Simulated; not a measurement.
# Sr2RuH6, LDA with spin-orbit coupling: a self-consistent calculation at fixed positions

Program: an electronic-structure code (development build), plane waves with its own PAW datasets. The cell is a crystal's, with a point defect. It was generated, and needn't be a real material.

## Input

Lengths are in Å, energies in eV and positions fractional. Keys for the starting density, mixing and convergence are left out.

```yaml
crystal:
  lattice:
    - [-0.088864, 3.76886, 3.695822]
    - [3.876098, -0.127467, 3.734425]
    - [3.765217, 3.696581, -0.016586]
  atoms:
    - { symbol: Sr, position: [0.00546, 0.010602, 0.962636] }
    - { symbol: Ru, position: [0.252851, 0.250106, 0.24146] }
    - { symbol: Sr, position: [0.749956, 0.766563, 0.75434] }
    - { symbol: H, position: [0.76891, 0.192365, 0.262817] }
    - { symbol: H, position: [0.224415, 0.795187, 0.189572] }
    - { symbol: H, position: [0.239175, 0.78019, 0.767477] }
    - { symbol: H, position: [0.775178, 0.2203, 0.770776] }
    - { symbol: H, position: [0.220958, 0.237237, 0.760738] }
    - { symbol: H, position: [0.747673, 0.785988, 0.208794] }
kpoints:
  mp_grid: { grid: [4, 4, 4], shift: [0.0, 0.5, 0.0] }
magnetization:
  noncollinear: true
  spin_orbit: true
scf:
  occupations: { method: fermi_dirac }
hamiltonian:
  pseudopotentials: { kind: paw_fr }
  xc: lda
basis:
  ecutwfc: 420
```

## Result

- Free energy: -12731.5556 eV per cell, -1414.6173 eV per atom (its zero depends on the PAW datasets)
- Energy extrapolated to zero smearing: -12731.4826 eV per cell
- Valence electrons: 42
- k-points at the start of the run: 32
- Spin: spinor wavefunctions, with every site's spin moment under 0.01 μB

Electrons near each atom are the smooth valence density's integral over a sphere (radii in Å: Sr 1.40, Ru 1.40, H 0.66). The spheres may overlap, only waves up to 11 Å⁻¹ are summed, and the values aren't ionic charges.

| Atom | Electrons |
|---|---|
| Sr 1 | 9.23 |
| Ru 2 | 14.56 |
| Sr 3 | 8.05 |
| H 4 | 0.60 |
| H 5 | 0.63 |
| H 6 | 0.66 |
| H 7 | 0.67 |
| H 8 | 0.65 |
| H 9 | 0.62 |

Long-wave Fourier components of the smooth valence density, as its integral over the cell times exp(-iG·r), in electrons:

| h k l | d, Å | Re | Im |
|---|---|---|---|
| 0 1 0 | 4.485 | 8.54 | -6.41 |
| 1 0 0 | 4.423 | 6.97 | -6.16 |
| 0 0 1 | 4.318 | 7.92 | -4.29 |
| 1 1 1 | 4.292 | 5.89 | 6.89 |
| 0 1 1 | 3.861 | -9.73 | 1.34 |
| 1 0 1 | 3.792 | -9.62 | 0.85 |
| 1 1 0 | 3.723 | -9.49 | 0.23 |
| 1 -1 0 | 2.779 | 16.2 | 0.78 |
| 1 2 1 | 2.687 | 15.4 | -0.44 |
| 0 1 -1 | 2.676 | 15.3 | -1.28 |
| 1 0 -1 | 2.673 | 15.1 | -1.79 |
| 1 1 2 | 2.638 | 14.8 | 1.78 |
| 2 1 1 | 2.638 | 15.1 | -0.42 |
| 0 2 1 | 2.357 | 1.89 | 4.41 |

This state isn't known to be the ground state.
